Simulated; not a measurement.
# AgBiN4C2, HSE06: a self-consistent calculation at fixed positions

Program: an electronic-structure code (development build), plane waves with its own PAW datasets. The cell is a crystal's, with a point defect. It was generated, and needn't be a real material.

## Input

Lengths are in Å, energies in eV and positions fractional. Keys for the starting density, mixing and convergence are left out.

```yaml
crystal:
  lattice:
    - [3.625319, 0.042248, -0.025622]
    - [-1.776072, 3.162867, 0.079556]
    - [-0.07534, 0.226617, 10.160669]
  atoms:
    - { symbol: Ag, position: [0.030391, 0.013454, 0.508019] }
    - { symbol: Bi, position: [0.033051, 0.017524, 0.992843] }
    - { symbol: "N", position: [0.653401, 0.339101, 0.380737] }
    - { symbol: "N", position: [0.325304, 0.646731, 0.886306] }
    - { symbol: "N", position: [0.638274, 0.314032, 0.111486] }
    - { symbol: "N", position: [0.319617, 0.662214, 0.614234] }
    - { symbol: C, position: [0.636333, 0.316202, 0.250513] }
    - { symbol: C, position: [0.355183, 0.67068, 0.755538] }
kpoints:
  mp_grid: { grid: [4, 4, 1], shift: [0, 0, 0] }
magnetization:
  spin_polarized: false
scf:
  occupations: { method: fermi_dirac }
hamiltonian:
  pseudopotentials: { kind: paw }
  xc: hse06
basis:
  ecutwfc: 420
```

## Result

The hybrid ran on the mesh above. Its free energy and density were then corrected to a 6×6×2 mesh, by adding the change that a PBE run showed between the two meshes.

- Free energy: -22024.1622 eV per cell, -2753.0203 eV per atom (its zero depends on the PAW datasets)
- Valence electrons: 62
- k-points at the start of the run: 10
- Spin: not polarised

Electrons near each atom are the smooth valence density's integral over a sphere (radii in Å: Ag 1.40, Bi 1.40, N 1.02, C 1.06). The spheres may overlap, only waves up to 11 Å⁻¹ are summed, and the values aren't ionic charges.

| Atom | Electrons |
|---|---|
| Ag 1 | 17.97 |
| Bi 2 | 12.75 |
| N 3 | 4.97 |
| N 4 | 5.25 |
| N 5 | 5.07 |
| N 6 | 4.82 |
| C 7 | 4.37 |
| C 8 | 4.33 |

Long-wave Fourier components of the smooth valence density, as its integral over the cell times exp(-iG·r), in electrons:

| h k l | d, Å | Re | Im |
|---|---|---|---|
| 0 0 1 | 10.153 | -4.12 | 1.47 |
| 0 0 2 | 5.076 | 23.6 | -0.38 |
| 0 0 3 | 3.384 | -4.32 | 3.37 |
| 1 0 0 | 3.182 | 10.7 | -4.98 |
| 0 1 0 | 3.181 | 12.1 | -2.47 |
| 1 -1 0 | 3.118 | 12.9 | -2.39 |
| 0 1 1 | 3.074 | -16.5 | 0.32 |
| 1 0 1 | 3.043 | 5.93 | 2.58 |
| 1 0 -1 | 3.029 | -16.4 | -1.16 |
| 1 -1 -1 | 3.010 | 6.92 | 0.09 |
| 0 1 -1 | 2.999 | 6.46 | -0.46 |
| 1 -1 1 | 2.952 | -16.3 | 1.58 |
| 0 1 2 | 2.750 | 19.4 | -3.01 |
| 1 0 2 | 2.706 | 19.7 | -4.22 |

This state isn't known to be the ground state.
